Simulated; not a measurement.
# BeRh, a composed functional: a self-consistent calculation at fixed positions

Program: an electronic-structure code (development build), plane waves with its own PAW datasets. The cell is a known structure type with other elements put in, then strained and with its atoms displaced. It was generated, and needn't be a real material.

## Input

Lengths are in Å, energies in eV and positions fractional. Keys for the starting density, mixing and convergence are left out.

```yaml
crystal:
  lattice:
    - [2.807339, 0.001872, -0.010738]
    - [0.001872, 2.813581, -0.003007]
    - [-0.010738, -0.003007, 2.806791]
  atoms:
    - { symbol: Be, position: [0.035384, 0.003945, 0.977383] }
    - { symbol: Rh, position: [0.539591, 0.455818, 0.494439] }
kpoints:
  mp_grid: { grid: [6, 6, 6], shift: [0.0, 0.0, 0.0] }
magnetization:
  spin_polarized: false
scf:
  occupations: { method: fermi_dirac }
  lower_state_search: "off"
hamiltonian:
  pseudopotentials: { kind: paw }
  xc: { exchange: rpw86, correlation: none }
basis:
  ecutwfc: 420
```

## Result

- Free energy: -6473.4062 eV per cell, -3236.7031 eV per atom (its zero depends on the PAW datasets)
- Energy extrapolated to zero smearing: -6473.3862 eV per cell
- Valence electrons: 19
- k-points at the start of the run: 112
- Spin: not polarised

Electrons near each atom are the smooth valence density's integral over a sphere (radii in Å: Be 1.31, Rh 1.40). The spheres may overlap, only waves up to 11 Å⁻¹ are summed, and the values aren't ionic charges.

| Atom | Electrons |
|---|---|
| Be 1 | 2.34 |
| Rh 2 | 16.48 |

Long-wave Fourier components of the smooth valence density, as its integral over the cell times exp(-iG·r), in electrons:

| h k l | d, Å | Re | Im |
|---|---|---|---|
| 0 1 0 | 2.814 | -9.22 | -2.82 |
| 1 0 0 | 2.807 | -9.30 | 2.38 |
| 0 0 1 | 2.807 | -9.60 | -0.27 |
| 1 0 -1 | 1.992 | 6.39 | -1.87 |
| 0 1 -1 | 1.989 | 6.44 | 1.56 |
| 1 1 0 | 1.989 | 6.63 | 0.17 |
| 1 -1 0 | 1.986 | 5.73 | -3.30 |
| 0 1 1 | 1.985 | 6.30 | 2.02 |
| 1 0 1 | 1.977 | 6.42 | -1.38 |
| 1 1 -1 | 1.628 | -4.64 | 0.05 |
| 1 -1 -1 | 1.624 | -3.91 | 2.45 |
| 1 -1 1 | 1.618 | -4.05 | 2.14 |
| 1 1 1 | 1.617 | -4.57 | -0.28 |
| 0 2 0 | 1.407 | 2.62 | 1.65 |

This state isn't known to be the ground state.
